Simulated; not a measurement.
# Ba2Te2, LDA: a self-consistent calculation at fixed positions

Program: an electronic-structure code (development build), plane waves with its own PAW datasets. The cell is a known structure type with other elements put in, at an estimated volume. It was generated, and needn't be a real material.

## Input

Lengths are in Å, energies in eV and positions fractional. Keys for the starting density, mixing and convergence are left out.

```yaml
crystal:
  lattice:
    - [4.438705, 0.0, 0.0]
    - [-2.219352, 3.844035, 0.0]
    - [0.0, 0.0, 6.600821]
  atoms:
    - { symbol: Ba, position: [0.0, 0.0, 0.0] }
    - { symbol: Ba, position: [0.0, 0.0, 0.5] }
    - { symbol: Te, position: [0.33333, 0.66667, 0.25] }
    - { symbol: Te, position: [0.66666, 0.33333, 0.75] }
kpoints:
  mp_grid: { grid: [5, 5, 3], shift: [0.0, 0.0, 0.0] }
magnetization:
  spin_polarized: false
scf:
  occupations: { method: tetrahedron }
  lower_state_search: "off"
hamiltonian:
  pseudopotentials: { kind: paw }
  xc: lda
basis:
  ecutwfc: 420
```

## Result

- Free energy: -25216.9600 eV per cell, -6304.2400 eV per atom (its zero depends on the PAW datasets)
- Valence electrons: 52
- k-points at the start of the run: 10
- Spin: not polarised

Electrons near each atom are the smooth valence density's integral over a sphere (radii in Å: Ba 1.40, Te 1.40). The spheres may overlap, only waves up to 11 Å⁻¹ are summed, and the values aren't ionic charges.

| Atom | Electrons |
|---|---|
| Ba 1 | 7.63 |
| Ba 2 | 7.63 |
| Te 3 | 14.50 |
| Te 4 | 14.50 |

Long-wave Fourier components of the smooth valence density, as its integral over the cell times exp(-iG·r), in electrons:

| h k l | d, Å | Re | Im |
|---|---|---|---|
| 0 1 0 | 3.844 | -1.46 | 0.00 |
| 1 0 0 | 3.844 | -1.46 | 0.00 |
| 1 -1 0 | 3.844 | -1.46 | 0.00 |
| 0 1 1 | 3.322 | 17.9 | 0.00 |
| 0 1 -1 | 3.322 | -17.9 | 0.00 |
| 1 0 1 | 3.322 | -17.9 | 0.00 |
| 1 0 -1 | 3.322 | 17.9 | 0.00 |
| 1 -1 1 | 3.322 | 17.9 | 0.00 |
| 1 -1 -1 | 3.322 | -17.9 | 0.00 |
| 0 0 2 | 3.300 | -12.4 | 0.00 |
| 0 1 2 | 2.504 | 12.5 | 0.00 |
| 0 1 -2 | 2.504 | 12.5 | 0.00 |
| 1 0 2 | 2.504 | 12.5 | 0.00 |
| 1 0 -2 | 2.504 | 12.5 | 0.00 |

This state isn't known to be the ground state.
